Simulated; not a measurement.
# Co2S8Mo4, r2SCAN: a self-consistent calculation at fixed positions

Program: an electronic-structure code (development build), plane waves with its own PAW datasets. The cell is a slab in vacuum. It was generated, and needn't be a real material.

## Input

Lengths are in Å, energies in eV and positions fractional. Keys for the starting density, mixing and convergence are left out.

```yaml
crystal:
  lattice:
    - [3.390801, 0.0, 0.0]
    - [-1.75004, 6.454467, 0.0]
    - [0.0, 0.0, 25.91279652]
  atoms:
    - { symbol: Co, position: [0.786644, 0.67702, 0.46719975] }
    - { symbol: Co, position: [0.564296, 0.296169, 0.66853292] }
    - { symbol: S, position: [0.137299, 0.378812, 0.47661933] }
    - { symbol: S, position: [0.931446, 0.045521, 0.67197674] }
    - { symbol: S, position: [0.411675, 0.940993, 0.46086843] }
    - { symbol: S, position: [0.134801, 0.590861, 0.66118897] }
    - { symbol: S, position: [0.016051, 0.060189, 0.34722236] }
    - { symbol: S, position: [0.86035, 0.728517, 0.55762321] }
    - { symbol: S, position: [0.792814, 0.63665, 0.372882] }
    - { symbol: S, position: [0.581346, 0.249406, 0.58192051] }
    - { symbol: Mo, position: [0.186363, 0.434063, 0.32802326] }
    - { symbol: Mo, position: [0.963629, 0.069861, 0.52256151] }
    - { symbol: Mo, position: [0.598584, 0.287028, 0.40533947] }
    - { symbol: Mo, position: [0.382675, 0.929834, 0.60315801] }
kpoints:
  mp_grid: { grid: [6, 3, 1], shift: [0.0, 0.0, 0.0] }
magnetization:
  spin_polarized: false
scf:
  occupations: { method: fermi_dirac }
  lower_state_search: "off"
hamiltonian:
  pseudopotentials: { kind: paw }
  xc: r2scan
efield:
  axis: 3
  dipole_correction: true
basis:
  ecutwfc: 500
```

## Result

- Free energy: -37382.0724 eV per cell, -2670.1480 eV per atom (its zero depends on the PAW datasets)
- Energy extrapolated to zero smearing: -37381.8858 eV per cell
- Valence electrons: 138
- k-points at the start of the run: 10
- Spin: not polarised

Electrons near each atom are the smooth valence density's integral over a sphere (radii in Å: Co 1.39, S 1.32, Mo 1.40). The spheres may overlap, only waves up to 11 Å⁻¹ are summed, and the values aren't ionic charges.

| Atom | Electrons |
|---|---|
| Co 1 | 16.56 |
| Co 2 | 16.54 |
| S 3 | 5.52 |
| S 4 | 5.38 |
| S 5 | 5.52 |
| S 6 | 5.14 |
| S 7 | 5.24 |
| S 8 | 5.59 |
| S 9 | 5.51 |
| S 10 | 5.68 |
| Mo 11 | 12.56 |
| Mo 12 | 12.86 |
| Mo 13 | 12.51 |
| Mo 14 | 12.97 |

Long-wave Fourier components of the smooth valence density, as the integral over the cell of the density times exp(-iG·r), in electrons:

| h k l | d, Å | Re | Im |
|---|---|---|---|
| 0 0 1 | 25.913 | -103 | 5.51 |
| 0 0 2 | 12.956 | 30.7 | -3.69 |
| 0 0 3 | 8.638 | 20.0 | -4.91 |
| 0 0 4 | 6.478 | -18.7 | 12.5 |
| 0 1 0 | 6.455 | -1.05 | -15.9 |
| 0 1 1 | 6.263 | -0.14 | 20.5 |
| 0 1 -1 | 6.263 | -7.08 | -9.50 |
| 0 1 2 | 5.777 | 9.83 | -6.03 |
| 0 1 -2 | 5.777 | 13.7 | 35.8 |
| 0 0 5 | 5.183 | -11.4 | -12.7 |
| 0 1 3 | 5.170 | -15.9 | -7.28 |
| 0 1 -3 | 5.170 | -9.30 | -41.9 |
| 0 1 4 | 4.572 | 8.03 | 4.23 |
| 0 1 -4 | 4.572 | -1.92 | 25.8 |

This state isn't known to be the ground state. Spin polarisation was switched off, and a magnetic state may lie much lower.
